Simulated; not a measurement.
# ReVO6Sr2, PBE +U: a self-consistent calculation at fixed positions

Program: an electronic-structure code (development build), plane waves with its own PAW datasets. The cell is a known structure type with other elements put in, at an estimated volume. It was generated, and needn't be a real material.

## Input

Lengths are in Å, energies in eV and positions fractional. Keys for the starting density, mixing and convergence are left out.

```yaml
crystal:
  lattice:
    - [0.0, 5.54013, 0.0]
    - [5.54013, 0.0, 0.0]
    - [2.770065, 2.770065, -3.95533]
  atoms:
    - { symbol: Re, position: [0.5, 0.5, 0.0], spin: 2.0 }
    - { symbol: V, position: [0.0, 0.0, 0.0], spin: 2.0 }
    - { symbol: O, position: [0.2277, 0.2861, 0.0] }
    - { symbol: O, position: [0.2861, 0.7723, 0.0] }
    - { symbol: O, position: [0.7723, 0.7139, 0.0] }
    - { symbol: O, position: [0.7139, 0.2277, 0.0] }
    - { symbol: O, position: [0.2571, 0.2571, 0.4858] }
    - { symbol: O, position: [0.7429, 0.7429, 0.5142] }
    - { symbol: Sr, position: [0.75, 0.25, 0.5] }
    - { symbol: Sr, position: [0.25, 0.75, 0.5] }
kpoints:
  mp_grid: { grid: [4, 4, 5], shift: [0.0, 0.0, 0.5] }
magnetization:
  spin_polarized: true
scf:
  occupations: { method: fermi_dirac, width: 0.0153 }
hamiltonian:
  pseudopotentials: { kind: paw }
  xc: pbe
  hubbard:
    projectors: all-electron-ortho-atomic
    sites:
      - { species: Re, l: d, u: 4.51, j: 0.83 }
      - { species: V, l: d, u: 7.22, j: 0.91 }
    double_counting: amf
basis:
  ecutwfc: 420
```

## Result

- Free energy: -24285.9177 eV per cell, -2428.5918 eV per atom (its zero depends on the PAW datasets)
- Energy extrapolated to zero smearing: -24285.9177 eV per cell
- Valence electrons: 84
- k-points at the start of the run: 42
- Spin: collinear
- Total spin moment of the cell: about 0.0 μB

Electrons near each atom are the smooth valence density's integral over a sphere (radii in Å: Re 1.40, V 1.40, O 0.95, Sr 1.40). The spheres may overlap, only waves up to 11 Å⁻¹ are summed, and the values aren't ionic charges. The spin moments are the program's own, from other spheres that don't overlap.

| Atom | Electrons | Spin moment, μB |
|---|---|---|
| Re 1 | 14.74 | -0.30 |
| V 2 | 12.81 | 0.59 |
| O 3 | 5.78 | -0.02 |
| O 4 | 5.78 | -0.04 |
| O 5 | 5.78 | -0.02 |
| O 6 | 5.78 | -0.04 |
| O 7 | 5.77 | -0.04 |
| O 8 | 5.77 | -0.04 |
| Sr 9 | 8.06 | 0.00 |
| Sr 10 | 8.06 | 0.00 |

Long-wave Fourier components of the smooth valence density, as its integral over the cell times exp(-iG·r), in electrons:

| h k l | d, Å | Re | Im |
|---|---|---|---|
| 0 1 0 | 4.538 | -1.96 | 0.00 |
| 0 1 1 | 4.538 | -1.97 | 0.00 |
| 1 0 0 | 4.538 | -1.97 | 0.00 |
| 1 0 1 | 4.538 | -1.95 | 0.00 |
| 0 0 1 | 3.955 | 18.0 | 0.00 |
| 1 1 1 | 3.917 | 17.3 | 0.00 |
| 1 -1 0 | 3.917 | 17.3 | 0.00 |
| 1 1 0 | 2.783 | 14.7 | 0.00 |
| 1 1 2 | 2.783 | 14.6 | 0.00 |
| 1 -1 1 | 2.783 | 14.6 | 0.00 |
| 1 -1 -1 | 2.783 | 14.7 | 0.00 |
| 0 2 1 | 2.770 | 16.4 | 0.00 |
| 2 0 1 | 2.770 | 16.2 | 0.00 |
| 0 1 2 | 2.381 | 1.29 | 0.00 |

This state isn't known to be the ground state.
